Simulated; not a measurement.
# W2Rh6, PBE: a self-consistent calculation at fixed positions

Program: an electronic-structure code (development build), plane waves with its own PAW datasets. The cell matches entry 1523678 of the Crystallography Open Database, at 1.002 times its volume per atom.

## Input

Lengths are in Å, energies in eV and positions fractional. Keys for the starting density, mixing and convergence are left out.

```yaml
crystal:
  lattice:
    - [5.455672, 0.0, 0.0]
    - [-2.727836, 4.724754, 0.0]
    - [0.0, 0.0, 4.352132]
  atoms:
    - { symbol: W, position: [0.3333, 0.6667, 0.25], spin: 1, spin_axis: [-0.04353, 0.88882, 0.45618] }
    - { symbol: W, position: [0.6666, 0.3333, 0.75], spin: 1, spin_axis: [0.82726, 0.25936, 0.49836] }
    - { symbol: Rh, position: [0.833, 0.666, 0.25], spin: 1, spin_axis: [0.65341, -0.29161, -0.69858] }
    - { symbol: Rh, position: [0.167, 0.833, 0.75], spin: 1, spin_axis: [-0.60967, 0.7913, 0.04629] }
    - { symbol: Rh, position: [0.334, 0.167, 0.25], spin: 1, spin_axis: [-0.70598, 0.15367, 0.69136] }
    - { symbol: Rh, position: [0.167, 0.334, 0.75], spin: 1, spin_axis: [-0.12921, 0.9749, 0.1813] }
    - { symbol: Rh, position: [0.833, 0.167, 0.25], spin: 1, spin_axis: [0.72084, -0.56898, 0.3958] }
    - { symbol: Rh, position: [0.666, 0.833, 0.75], spin: 1, spin_axis: [0.03467, -0.31234, 0.94934] }
kpoints:
  mp_grid: { grid: [4, 4, 4], shift: [0.0, 0.0, 0.5] }
magnetization:
  noncollinear: true
  spin_orbit: false
scf:
  occupations: { method: cold, width: 0.042 }
hamiltonian:
  pseudopotentials: { kind: paw }
  xc: pbe
basis:
  ecutwfc: 420
```

## Result

- Free energy: -59189.2104 eV per cell, -7398.6513 eV per atom (its zero depends on the PAW datasets)
- Energy extrapolated to zero smearing: -59189.2100 eV per cell
- Valence electrons: 130
- k-points at the start of the run: 32
- Spin: spinor wavefunctions, with every site's spin moment under 0.01 μB

Electrons near each atom are the smooth valence density's integral over a sphere (radii in Å: W 1.40, Rh 1.40). The spheres may overlap, only waves up to 11 Å⁻¹ are summed, and the values aren't ionic charges.

| Atom | Electrons |
|---|---|
| W 1 | 12.52 |
| W 2 | 12.52 |
| Rh 3 | 16.58 |
| Rh 4 | 16.58 |
| Rh 5 | 16.58 |
| Rh 6 | 16.58 |
| Rh 7 | 16.58 |
| Rh 8 | 16.58 |

Long-wave Fourier components of the smooth valence density, as its integral over the cell times exp(-iG·r), in electrons:

| h k l | d, Å | Re | Im |
|---|---|---|---|
| 0 1 0 | 4.725 | 3.19 | 0.00 |
| 1 0 0 | 4.725 | 3.19 | 0.00 |
| 1 -1 0 | 4.725 | 3.19 | 0.00 |
| 0 1 1 | 3.201 | -6.09 | 0.00 |
| 0 1 -1 | 3.201 | 6.09 | 0.00 |
| 1 0 1 | 3.201 | 6.09 | 0.00 |
| 1 0 -1 | 3.201 | -6.09 | 0.00 |
| 1 -1 1 | 3.201 | -6.09 | 0.00 |
| 1 -1 -1 | 3.201 | 6.09 | 0.00 |
| 1 1 0 | 2.728 | -6.63 | 0.00 |
| 1 -2 0 | 2.728 | -6.63 | 0.00 |
| 2 -1 0 | 2.728 | -6.63 | 0.01 |
| 0 2 0 | 2.362 | -30.3 | 0.00 |
| 2 0 0 | 2.362 | -30.3 | 0.00 |

This state isn't known to be the ground state.
